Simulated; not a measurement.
# Ta2Al6, PBE: a self-consistent calculation at fixed positions

Program: an electronic-structure code (development build), plane waves with its own PAW datasets. The cell is strained, with displaced atoms. It was generated, and needn't be a real material.

## Input

Lengths are in Å, energies in eV and positions fractional. Keys for the starting density, mixing and convergence are left out.

```yaml
crystal:
  lattice:
    - [-2.061799, 5.709387, 4.427234]
    - [3.962973, -0.062297, 0.011814]
    - [1.937204, 1.86322, -4.429424]
  atoms:
    - { symbol: Ta, position: [0.224242, 0.499135, 0.23679] }
    - { symbol: Ta, position: [0.738246, 0.444227, 0.795169] }
    - { symbol: Al, position: [0.047166, 0.078872, 0.993465] }
    - { symbol: Al, position: [0.525475, 0.935853, 0.549517] }
    - { symbol: Al, position: [0.39504, 0.285249, 0.884599] }
    - { symbol: Al, position: [0.876919, 0.260637, 0.406828] }
    - { symbol: Al, position: [0.143682, 0.614205, 0.639574] }
    - { symbol: Al, position: [0.651392, 0.796532, 0.168885] }
kpoints:
  mp_grid: { grid: [3, 5, 4], shift: [0.5, 0.5, 0.5] }
magnetization:
  spin_polarized: false
scf:
  occupations: { method: fermi_dirac }
  lower_state_search: "off"
hamiltonian:
  pseudopotentials: { kind: paw }
  xc: pbe
basis:
  ecutwfc: 420
```

## Result

- Free energy: -23088.0783 eV per cell, -2886.0098 eV per atom (its zero depends on the PAW datasets)
- Energy extrapolated to zero smearing: -23088.0466 eV per cell
- Valence electrons: 44
- k-points at the start of the run: 30
- Spin: not polarised

Electrons near each atom are the smooth valence density's integral over a sphere (radii in Å: Ta 1.40, Al 1.40). The spheres may overlap, only waves up to 11 Å⁻¹ are summed, and the values aren't ionic charges.

| Atom | Electrons |
|---|---|
| Ta 1 | 11.35 |
| Ta 2 | 11.30 |
| Al 3 | 2.64 |
| Al 4 | 2.35 |
| Al 5 | 2.38 |
| Al 6 | 2.38 |
| Al 7 | 2.55 |
| Al 8 | 2.28 |

Long-wave Fourier components of the smooth valence density, as its integral over the cell times exp(-iG·r), in electrons:

| h k l | d, Å | Re | Im |
|---|---|---|---|
| 1 0 0 | 6.961 | 0.86 | 0.08 |
| 0 0 1 | 4.661 | 3.26 | 0.20 |
| 1 0 -1 | 4.435 | 15.1 | 3.48 |
| 0 1 0 | 3.625 | -14.7 | -3.32 |
| 1 -1 -1 | 3.609 | -13.3 | -1.17 |
| 1 -1 0 | 3.491 | -3.60 | 1.87 |
| 1 0 1 | 3.482 | -13.2 | -1.11 |
| 2 0 0 | 3.481 | -13.7 | -4.50 |
| 0 1 1 | 3.397 | 0.64 | -1.20 |
| 2 0 -1 | 3.212 | -1.23 | -1.05 |
| 2 -1 -1 | 3.041 | -0.63 | -0.56 |
| 1 1 0 | 2.996 | 1.10 | 0.45 |
| 2 -1 0 | 2.782 | 11.0 | 0.77 |
| 1 1 1 | 2.694 | 10.6 | 2.23 |

This state isn't known to be the ground state.
